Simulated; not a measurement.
# W2Li2O8Ni, r2SCAN: a self-consistent calculation at fixed positions

Program: an electronic-structure code (development build), plane waves with its own PAW datasets. The cell is strained, with displaced atoms. It was generated, and needn't be a real material.

## Input

Lengths are in Å, energies in eV and positions fractional. Keys for the starting density, mixing and convergence are left out.

```yaml
crystal:
  lattice:
    - [5.024931, -0.007592, 0.083095]
    - [-2.472992, 4.994771, -0.111606]
    - [0.242757, 2.080927, 5.396126]
  atoms:
    - { symbol: W, position: [0.254445, 0.52885, 0.663844] }
    - { symbol: W, position: [0.741752, 0.472506, 0.326275] }
    - { symbol: Li, position: [0.036974, 0.082593, 0.245146] }
    - { symbol: Li, position: [0.97387, 0.924617, 0.741101] }
    - { symbol: O, position: [0.953483, 0.246977, 0.931682] }
    - { symbol: O, position: [0.046106, 0.765447, 0.074748] }
    - { symbol: O, position: [0.517006, 0.740342, 0.812472] }
    - { symbol: O, position: [0.479692, 0.243112, 0.192751] }
    - { symbol: O, position: [0.559613, 0.708397, 0.348388] }
    - { symbol: O, position: [0.442169, 0.266603, 0.67191] }
    - { symbol: O, position: [0.037519, 0.735601, 0.53567] }
    - { symbol: O, position: [0.932198, 0.260748, 0.460514] }
    - { symbol: Ni, position: [0.499206, 0.995357, 0.998313] }
kpoints:
  mp_grid: { grid: [4, 4, 4], shift: [0.0, 0.0, 0.0] }
magnetization:
  spin_polarized: false
scf:
  occupations: { method: fermi_dirac }
  lower_state_search: "off"
hamiltonian:
  pseudopotentials: { kind: paw }
  xc: r2scan
total_charge: -1
basis:
  ecutwfc: 500
```

## Result

- Free energy: -31594.9491 eV per cell, -2430.3807 eV per atom (its zero depends on the PAW datasets)
- Energy extrapolated to zero smearing: -31594.8708 eV per cell
- Valence electrons: 101
- k-points at the start of the run: 36
- Spin: not polarised

Electrons near each atom are the smooth valence density's integral over a sphere (radii in Å: W 1.40, Li 1.40, O 0.95, Ni 1.38). The spheres may overlap, only waves up to 11 Å⁻¹ are summed, and the values aren't ionic charges.

| Atom | Electrons |
|---|---|
| W 1 | 13.43 |
| W 2 | 13.73 |
| Li 3 | 3.60 |
| Li 4 | 3.57 |
| O 5 | 5.81 |
| O 6 | 5.84 |
| O 7 | 5.82 |
| O 8 | 5.85 |
| O 9 | 5.85 |
| O 10 | 5.77 |
| O 11 | 5.79 |
| O 12 | 5.82 |
| Ni 13 | 17.72 |

Long-wave Fourier components of the smooth valence density, as its integral over the cell times exp(-iG·r), in electrons:

| h k l | d, Å | Re | Im |
|---|---|---|---|
| 0 0 1 | 5.420 | 2.93 | -0.14 |
| 0 1 0 | 4.682 | -2.47 | 0.24 |
| 1 -1 0 | 4.449 | -13.7 | -0.75 |
| 1 0 0 | 4.396 | -12.1 | 0.66 |
| 0 1 1 | 4.372 | 23.1 | 0.16 |
| 1 0 1 | 3.840 | 2.32 | -1.17 |
| 1 -1 -1 | 3.647 | 3.53 | 0.58 |
| 1 -1 1 | 3.263 | -29.6 | -0.03 |
| 1 0 -1 | 3.105 | -26.4 | -0.26 |
| 0 1 -1 | 3.057 | 25.7 | -0.50 |
| 0 1 2 | 2.805 | 16.6 | 0.76 |
| 1 1 1 | 2.742 | -24.3 | -1.57 |
| 0 0 2 | 2.710 | 5.55 | 0.19 |
| 1 -2 -1 | 2.693 | -24.2 | 0.46 |

This state isn't known to be the ground state.
